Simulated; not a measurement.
# EuPtSi3, PBE +U: a self-consistent calculation at fixed positions

Program: an electronic-structure code (development build), plane waves with its own PAW datasets. The cell is a known structure type with other elements put in, then strained and with its atoms displaced. It was generated, and needn't be a real material.

## Input

Lengths are in Å, energies in eV and positions fractional. Keys for the starting density, mixing and convergence are left out.

```yaml
crystal:
  lattice:
    - [0.022942, 4.346816, -0.060841]
    - [4.357573, 0.022942, -0.012208]
    - [2.204019, 2.253462, -4.926815]
  atoms:
    - { symbol: Eu, position: [0.976168, 0.002517, 0.020726] }
    - { symbol: Pt, position: [0.662919, 0.668037, 0.695813] }
    - { symbol: Si, position: [0.415537, 0.396569, 0.171194] }
    - { symbol: Si, position: [0.755558, 0.262666, 0.509267] }
    - { symbol: Si, position: [0.253193, 0.76034, 0.483355] }
kpoints:
  mp_grid: { grid: [5, 5, 4], shift: [0.5, 0.0, 0.0] }
magnetization:
  spin_polarized: true
scf:
  occupations: { method: gaussian, width: 0.163 }
hamiltonian:
  pseudopotentials: { kind: paw }
  xc: pbe
  hubbard:
    projectors: all-electron-ortho-atomic
    sites: [{ species: Eu, l: f, u_eff: 3.73 }]
basis:
  ecutwfc: 420
```

## Result

- Free energy: -23199.9242 eV per cell, -4639.9848 eV per atom (its zero depends on the PAW datasets)
- Energy extrapolated to zero smearing: -23199.9156 eV per cell
- Valence electrons: 47
- k-points at the start of the run: 51
- Spin: collinear
- Total spin moment of the cell: about 6.9 μB

Electrons near each atom are the smooth valence density's integral over a sphere (radii in Å: Eu 1.40, Pt 1.40, Si 1.40). The spheres may overlap, only waves up to 11 Å⁻¹ are summed, and the values aren't ionic charges. The spin moments are the program's own, from other spheres that don't overlap.

| Atom | Electrons | Spin moment, μB |
|---|---|---|
| Eu 1 | 14.90 | 6.79 |
| Pt 2 | 17.44 | -0.01 |
| Si 3 | 3.48 | -0.01 |
| Si 4 | 3.53 | -0.01 |
| Si 5 | 3.51 | -0.01 |

Eigenvalues of the Hubbard occupation matrices (spin up; spin down):

- Eu 1 4f: 0.96 0.97 0.97 0.98 0.98 0.99 0.99; 0.00 0.00 0.00 0.00 0.00 0.00 0.00

Long-wave Fourier components of the smooth valence density, as its integral over the cell times exp(-iG·r), in electrons:

| h k l | d, Å | Re | Im |
|---|---|---|---|
| 0 0 1 | 4.889 | 4.59 | 9.80 |
| 1 0 1 | 4.013 | 1.53 | -9.16 |
| 0 1 1 | 3.988 | 1.64 | -11.1 |
| 0 1 0 | 3.972 | 3.83 | 10.3 |
| 1 0 0 | 3.930 | 3.24 | 12.2 |
| 1 1 1 | 3.093 | 19.8 | -1.52 |
| 1 -1 0 | 3.061 | 19.7 | 1.75 |
| 1 0 2 | 2.643 | 17.8 | -3.45 |
| 1 1 2 | 2.642 | 8.64 | 7.63 |
| 0 1 2 | 2.617 | 16.7 | -5.08 |
| 1 -1 1 | 2.613 | 6.61 | 8.52 |
| 0 1 -1 | 2.603 | 17.6 | 1.95 |
| 1 1 0 | 2.586 | 5.23 | -6.49 |
| 1 -1 -1 | 2.576 | 6.71 | -5.80 |

This state isn't known to be the ground state.
